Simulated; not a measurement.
# U2Fe2Se6, r2SCAN: a self-consistent calculation at fixed positions

Program: an electronic-structure code (development build), plane waves with its own PAW datasets. The cell is a known structure type with other elements put in, at an estimated volume. It was generated, and needn't be a real material.

## Input

Lengths are in Å, energies in eV and positions fractional. Keys for the starting density, mixing and convergence are left out.

```yaml
crystal:
  lattice:
    - [3.989026, 0.0, 0.0]
    - [1.994513, -6.089443, 0.0]
    - [0.0, 0.0, -9.142425]
  atoms:
    - { symbol: U, position: [0.75591, 0.48818, 0.75] }
    - { symbol: U, position: [0.24409, 0.51182, 0.25] }
    - { symbol: Fe, position: [0.0, 0.0, 0.0] }
    - { symbol: Fe, position: [0.0, 0.0, 0.5] }
    - { symbol: Se, position: [0.35875, 0.2825, 0.94321] }
    - { symbol: Se, position: [0.64125, 0.7175, 0.44321] }
    - { symbol: Se, position: [0.64125, 0.7175, 0.05679] }
    - { symbol: Se, position: [0.35875, 0.2825, 0.55679] }
    - { symbol: Se, position: [0.08305, 0.8339, 0.75] }
    - { symbol: Se, position: [0.91695, 0.1661, 0.25] }
kpoints:
  mp_grid: { grid: [5, 3, 2], shift: [0.0, 0.5, 0.5] }
magnetization:
  spin_polarized: false
scf:
  occupations: { method: fermi_dirac, width: 0.1255 }
  lower_state_search: standard
hamiltonian:
  pseudopotentials: { kind: paw }
  xc: r2scan
basis:
  ecutwfc: 500
```

## Result

- Free energy: -70044.7879 eV per cell, -7004.4788 eV per atom (its zero depends on the PAW datasets)
- Energy extrapolated to zero smearing: -70044.3290 eV per cell
- Valence electrons: 156
- k-points at the start of the run: 8
- Spin: not polarised

Electrons near each atom are the smooth valence density's integral over a sphere (radii in Å: U 1.40, Fe 1.40, Se 1.40). The spheres may overlap, only waves up to 11 Å⁻¹ are summed, and the values aren't ionic charges.

| Atom | Electrons |
|---|---|
| U 1 | 10.74 |
| U 2 | 10.74 |
| Fe 3 | 15.37 |
| Fe 4 | 15.37 |
| Se 5 | 15.10 |
| Se 6 | 15.10 |
| Se 7 | 15.10 |
| Se 8 | 15.10 |
| Se 9 | 15.17 |
| Se 10 | 15.17 |

Long-wave Fourier components of the smooth valence density, as the integral over the cell of the density times exp(-iG·r), in electrons:

| h k l | d, Å | Re | Im |
|---|---|---|---|
| 0 1 0 | 6.089 | 10.5 | 0.00 |
| 0 1 1 | 5.068 | -3.62 | 0.00 |
| 0 1 -1 | 5.068 | 3.62 | 0.00 |
| 0 0 2 | 4.571 | 23.0 | 0.00 |
| 1 0 0 | 3.791 | 16.2 | 0.00 |
| 1 1 0 | 3.791 | 16.2 | 0.00 |
| 0 1 2 | 3.656 | 19.6 | 0.00 |
| 0 1 -2 | 3.656 | 19.6 | 0.00 |
| 1 0 1 | 3.502 | 11.4 | 0.00 |
| 1 0 -1 | 3.502 | -11.4 | 0.00 |
| 1 1 1 | 3.502 | -11.4 | 0.00 |
| 1 1 -1 | 3.502 | 11.4 | 0.00 |
| 0 2 0 | 3.045 | -17.2 | 0.00 |
| 1 0 2 | 2.918 | -16.8 | 0.00 |

This state isn't known to be the ground state. Spin polarisation was switched off, and a magnetic state may lie much lower.
